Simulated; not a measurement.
# Ag2S4Bi2, PBE: a self-consistent calculation at fixed positions

Program: an electronic-structure code (development build), plane waves with its own PAW datasets. The cell is a known structure type with other elements put in, at an estimated volume. It was generated, and needn't be a real material.

## Input

Lengths are in Å, energies in eV and positions fractional. Keys for the starting density, mixing and convergence are left out.

```yaml
crystal:
  lattice:
    - [0.0, 5.963262, 0.0]
    - [5.963262, 0.0, 0.0]
    - [2.981631, 2.981631, -5.727905]
  atoms:
    - { symbol: Ag, position: [0.0, 0.0, 0.0] }
    - { symbol: Ag, position: [0.75, 0.25, 0.5] }
    - { symbol: S, position: [0.375, 0.3794, 0.75] }
    - { symbol: S, position: [0.6206, 0.125, 0.25] }
    - { symbol: S, position: [0.875, 0.8706, 0.75] }
    - { symbol: S, position: [0.1294, 0.625, 0.25] }
    - { symbol: Bi, position: [0.5, 0.5, 0.0] }
    - { symbol: Bi, position: [0.25, 0.75, 0.5] }
kpoints:
  mp_grid: { grid: [4, 4, 3], shift: [0.0, 0.0, 0.0] }
magnetization:
  spin_polarized: false
scf:
  occupations: { method: cold, width: 0.2064 }
  lower_state_search: "off"
hamiltonian:
  pseudopotentials: { kind: paw }
  xc: pbe
basis:
  ecutwfc: 420
```

## Result

- Free energy: -43582.3616 eV per cell, -5447.7952 eV per atom (its zero depends on the PAW datasets)
- Energy extrapolated to zero smearing: -43582.3616 eV per cell
- Valence electrons: 92
- k-points at the start of the run: 17
- Spin: not polarised

Electrons near each atom are the smooth valence density's integral over a sphere (radii in Å: Ag 1.40, S 1.32, Bi 1.40). The spheres may overlap, only waves up to 11 Å⁻¹ are summed, and the values aren't ionic charges.

| Atom | Electrons |
|---|---|
| Ag 1 | 18.03 |
| Ag 2 | 18.03 |
| S 3 | 5.44 |
| S 4 | 5.44 |
| S 5 | 5.44 |
| S 6 | 5.44 |
| Bi 7 | 12.89 |
| Bi 8 | 12.89 |

Long-wave Fourier components of the smooth valence density, as the integral over the cell of the density times exp(-iG·r), in electrons:

| h k l | d, Å | Re | Im |
|---|---|---|---|
| 0 1 0 | 5.290 | 4.56 | -4.56 |
| 0 1 1 | 5.290 | 4.56 | 4.56 |
| 1 0 0 | 5.290 | 4.56 | 4.56 |
| 1 0 1 | 5.290 | 4.56 | -4.56 |
| 1 1 0 | 3.396 | 45.1 | 12.9 |
| 1 1 2 | 3.396 | 45.1 | -12.9 |
| 1 -1 1 | 3.396 | 45.1 | 12.9 |
| 1 -1 -1 | 3.396 | 45.1 | -12.9 |
| 0 1 2 | 3.216 | 4.97 | -4.97 |
| 0 1 -1 | 3.216 | 4.97 | 4.97 |
| 1 0 2 | 3.216 | 4.97 | 4.97 |
| 1 0 -1 | 3.216 | 4.97 | -4.97 |
| 0 2 1 | 2.982 | 30.4 | 0.00 |
| 2 0 1 | 2.982 | 30.4 | 0.00 |

This state isn't known to be the ground state.
